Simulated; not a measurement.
# Sb8Cu4Pr4, PBE: a self-consistent calculation at fixed positions

Program: an electronic-structure code (development build), plane waves with its own PAW datasets. The cell is a slab in vacuum. It was generated, and needn't be a real material.

## Input

Lengths are in Å, energies in eV and positions fractional. Keys for the starting density, mixing and convergence are left out.

```yaml
crystal:
  lattice:
    - [4.038899, 0.0, 0.0]
    - [0.185856, -10.744153, 0.0]
    - [0.0, 0.0, 18.555436]
  atoms:
    - { symbol: Sb, position: [0.274377, 0.655359, 0.168102] }
    - { symbol: Sb, position: [0.280721, 0.661897, 0.39331] }
    - { symbol: Sb, position: [0.745082, 0.342431, 0.056288] }
    - { symbol: Sb, position: [0.750236, 0.351095, 0.280759] }
    - { symbol: Cu, position: [0.764527, 0.002871, 0.171283] }
    - { symbol: Cu, position: [0.760074, 0.011481, 0.394627] }
    - { symbol: Cu, position: [0.251173, 0.000855, 0.054573] }
    - { symbol: Cu, position: [0.25069, 0.001399, 0.282223] }
    - { symbol: Pr, position: [0.259381, 0.252829, 0.168413] }
    - { symbol: Pr, position: [0.266218, 0.257652, 0.394727] }
    - { symbol: Pr, position: [0.752778, 0.749882, 0.055364] }
    - { symbol: Pr, position: [0.762601, 0.753001, 0.282747] }
    - { symbol: Sb, position: [0.755414, 0.499035, 0.167829] }
    - { symbol: Sb, position: [0.764448, 0.509011, 0.395307] }
    - { symbol: Sb, position: [0.241606, 0.505009, 0.056972] }
    - { symbol: Sb, position: [0.263498, 0.504715, 0.280942] }
kpoints:
  mp_grid: { grid: [5, 2, 1], shift: [0.5, 0.0, 0.0] }
magnetization:
  spin_polarized: false
scf:
  occupations: { method: fermi_dirac }
  lower_state_search: "off"
hamiltonian:
  pseudopotentials: { kind: paw }
  xc: pbe
basis:
  ecutwfc: 420
```

## Result

- Free energy: -106097.0068 eV per cell, -6631.0629 eV per atom (its zero depends on the PAW datasets)
- Energy extrapolated to zero smearing: -106096.0286 eV per cell
- Valence electrons: 248
- k-points at the start of the run: 6
- Spin: not polarised

Electrons near each atom are the smooth valence density's integral over a sphere (radii in Å: Sb 1.40, Cu 1.40, Pr 1.40). The spheres may overlap, only waves up to 11 Å⁻¹ are summed, and the values aren't ionic charges.

| Atom | Electrons |
|---|---|
| Sb 1 | 13.68 |
| Sb 2 | 13.44 |
| Sb 3 | 13.38 |
| Sb 4 | 13.67 |
| Cu 5 | 18.07 |
| Cu 6 | 18.05 |
| Cu 7 | 18.05 |
| Cu 8 | 18.07 |
| Pr 9 | 10.52 |
| Pr 10 | 10.43 |
| Pr 11 | 10.44 |
| Pr 12 | 10.52 |
| Sb 13 | 13.72 |
| Sb 14 | 13.46 |
| Sb 15 | 13.46 |
| Sb 16 | 13.70 |

Long-wave Fourier components of the smooth valence density, as the integral over the cell of the density times exp(-iG·r), in electrons:

| h k l | d, Å | Re | Im |
|---|---|---|---|
| 0 0 1 | 18.555 | 26.9 | -172 |
| 0 1 0 | 10.744 | -15.0 | 0.20 |
| 0 1 1 | 9.298 | -1.63 | 10.1 |
| 0 1 -1 | 9.298 | -1.95 | -10.3 |
| 0 0 2 | 9.278 | -25.8 | -8.01 |
| 0 1 2 | 7.022 | 1.04 | 1.32 |
| 0 1 -2 | 7.022 | 1.97 | -1.56 |
| 0 0 3 | 6.185 | 25.2 | -49.0 |
| 0 2 0 | 5.372 | 61.5 | -4.15 |
| 0 1 3 | 5.360 | 0.61 | 2.68 |
| 0 1 -3 | 5.360 | -0.05 | -2.79 |
| 0 2 1 | 5.160 | 2.71 | -30.7 |
| 0 2 -1 | 5.160 | 11.2 | 56.1 |
| 0 2 2 | 4.649 | -1.83 | -2.04 |

This state isn't known to be the ground state. Spin polarisation was switched off, and a magnetic state may lie much lower.
